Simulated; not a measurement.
# Ir2F2O2, PBE: a self-consistent calculation at fixed positions

Program: an electronic-structure code (development build), plane waves with its own PAW datasets. The cell is a known structure type with other elements put in, then strained and with its atoms displaced. It was generated, and needn't be a real material.

## Input

Lengths are in Å, energies in eV and positions fractional. Keys for the starting density, mixing and convergence are left out.

```yaml
crystal:
  lattice:
    - [3.374492, 0.038396, -0.006062]
    - [-1.653994, 2.901296, 0.027246]
    - [-1.686216, 1.000668, 5.602144]
  atoms:
    - { symbol: Ir, position: [0.221352, 0.7118, 0.762265] }
    - { symbol: Ir, position: [0.845643, 0.272144, 0.339344] }
    - { symbol: F, position: [0.320467, 0.689434, 0.030665] }
    - { symbol: F, position: [0.628867, 0.340908, 0.893857] }
    - { symbol: O, position: [0.000184, 0.812044, 0.344634] }
    - { symbol: O, position: [0.855567, 0.082016, 0.695795] }
kpoints:
  mp_grid: { grid: [6, 6, 3], shift: [0.0, 0.5, 0.0] }
magnetization:
  spin_polarized: false
scf:
  occupations: { method: fermi_dirac }
  lower_state_search: "off"
hamiltonian:
  pseudopotentials: { kind: paw }
  xc: pbe
basis:
  ecutwfc: 420
```

## Result

- Free energy: -26603.6620 eV per cell, -4433.9437 eV per atom (its zero depends on the PAW datasets)
- Energy extrapolated to zero smearing: -26603.6098 eV per cell
- Valence electrons: 60
- k-points at the start of the run: 54
- Spin: not polarised

Electrons near each atom are the smooth valence density's integral over a sphere (radii in Å: Ir 1.40, F 0.96, O 0.95). The spheres may overlap, only waves up to 11 Å⁻¹ are summed, and the values aren't ionic charges.

| Atom | Electrons |
|---|---|
| Ir 1 | 18.24 |
| Ir 2 | 17.30 |
| F 3 | 7.36 |
| F 4 | 6.89 |
| O 5 | 6.19 |
| O 6 | 5.90 |

Long-wave Fourier components of the smooth valence density, as its integral over the cell times exp(-iG·r), in electrons:

| h k l | d, Å | Re | Im |
|---|---|---|---|
| 0 0 1 | 5.590 | -0.04 | 5.43 |
| 1 0 0 | 2.908 | 8.03 | 0.81 |
| 0 1 0 | 2.868 | -3.06 | 1.94 |
| 1 -1 -1 | 2.856 | -1.50 | 1.34 |
| 0 0 2 | 2.795 | -11.9 | 14.1 |
| 1 0 -1 | 2.779 | -19.8 | -1.88 |
| 0 1 1 | 2.772 | -13.5 | 5.04 |
| 1 -1 0 | 2.725 | -19.4 | 3.57 |
| 1 0 1 | 2.419 | -2.37 | -11.2 |
| 1 -1 -2 | 2.394 | -1.60 | 5.01 |
| 0 1 -1 | 2.377 | 0.95 | 4.81 |
| 0 1 2 | 2.221 | 3.50 | -4.19 |
| 1 0 -2 | 2.210 | -1.33 | -4.07 |
| 1 -1 1 | 2.178 | -2.27 | -3.31 |

This state isn't known to be the ground state.
